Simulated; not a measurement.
# Sn2Rb4I12, a composed functional: a self-consistent calculation at fixed positions

Program: an electronic-structure code (development build), plane waves with its own PAW datasets. The cell is strained, with displaced atoms. It was generated, and needn't be a real material.

## Input

Lengths are in Å, energies in eV and positions fractional. Keys for the starting density, mixing and convergence are left out.

```yaml
crystal:
  lattice:
    - [-6.073881, 11.7183, 5.682499]
    - [6.090869, -0.118173, 5.935833]
    - [5.937258, 5.77312, 0.035437]
  atoms:
    - { symbol: Sn, position: [0.00045, 0.981712, 0.009507] }
    - { symbol: Sn, position: [0.505514, 0.524567, 0.013623] }
    - { symbol: Rb, position: [0.121297, 0.32363, 0.278117] }
    - { symbol: Rb, position: [0.616951, 0.84793, 0.274196] }
    - { symbol: Rb, position: [0.360478, 0.161986, 0.749095] }
    - { symbol: Rb, position: [0.862524, 0.615812, 0.743719] }
    - { symbol: I, position: [0.373031, 0.625403, 0.243474] }
    - { symbol: I, position: [0.863917, 0.100603, 0.253177] }
    - { symbol: I, position: [0.111139, 0.886435, 0.211472] }
    - { symbol: I, position: [0.606563, 0.342764, 0.281457] }
    - { symbol: I, position: [0.123968, 0.838349, 0.760308] }
    - { symbol: I, position: [0.626165, 0.373909, 0.73498] }
    - { symbol: I, position: [0.376134, 0.660084, 0.745517] }
    - { symbol: I, position: [0.869741, 0.111792, 0.78141] }
    - { symbol: I, position: [0.141229, 0.383415, 0.754603] }
    - { symbol: I, position: [0.643487, 0.879408, 0.723116] }
    - { symbol: I, position: [0.405646, 0.146926, 0.226621] }
    - { symbol: I, position: [0.856004, 0.643985, 0.252922] }
kpoints:
  mp_grid: { grid: [2, 3, 3], shift: [0.5, 0.0, 0.0] }
magnetization:
  spin_polarized: false
scf:
  occupations: { method: fermi_dirac }
  lower_state_search: "off"
hamiltonian:
  pseudopotentials: { kind: paw }
  xc: { exchange: slater, correlation: lyp }
basis:
  ecutwfc: 420
```

## Result

- Free energy: -111653.5119 eV per cell, -6202.9729 eV per atom (its zero depends on the PAW datasets)
- Energy extrapolated to zero smearing: -111653.4484 eV per cell
- Valence electrons: 268
- k-points at the start of the run: 9
- Spin: not polarised

Electrons near each atom are the smooth valence density's integral over a sphere (radii in Å: Sn 1.40, Rb 1.40, I 1.40). The spheres may overlap, only waves up to 11 Å⁻¹ are summed, and the values aren't ionic charges.

| Atom | Electrons |
|---|---|
| Sn 1 | 12.22 |
| Sn 2 | 12.11 |
| Rb 3 | 7.39 |
| Rb 4 | 7.40 |
| Rb 5 | 7.39 |
| Rb 6 | 7.39 |
| I 7 | 15.05 |
| I 8 | 15.04 |
| I 9 | 15.17 |
| I 10 | 15.05 |
| I 11 | 15.02 |
| I 12 | 15.01 |
| I 13 | 15.02 |
| I 14 | 15.03 |
| I 15 | 15.03 |
| I 16 | 15.02 |
| I 17 | 15.06 |
| I 18 | 15.05 |

Long-wave Fourier components of the smooth valence density, as the integral over the cell of the density times exp(-iG·r), in electrons:

| h k l | d, Å | Re | Im |
|---|---|---|---|
| 1 0 0 | 13.543 | -4.70 | 5.02 |
| 0 1 1 | 7.204 | 1.88 | -2.04 |
| 0 1 0 | 7.171 | 4.34 | 5.57 |
| 1 0 1 | 7.033 | 11.9 | -3.11 |
| 1 -1 0 | 6.968 | 30.9 | 0.64 |
| 1 1 1 | 6.784 | 32.8 | -2.11 |
| 2 0 0 | 6.771 | 21.3 | -1.38 |
| 0 0 1 | 6.734 | 24.4 | -1.06 |
| 1 -1 -1 | 6.007 | 52.6 | 7.57 |
| 1 1 0 | 5.853 | 53.3 | 14.3 |
| 2 0 1 | 5.844 | 54.1 | -10.1 |
| 2 -1 0 | 5.534 | 8.18 | 4.96 |
| 1 0 -1 | 5.361 | 4.12 | -11.2 |
| 2 1 1 | 5.338 | -5.32 | 5.08 |

This state isn't known to be the ground state.
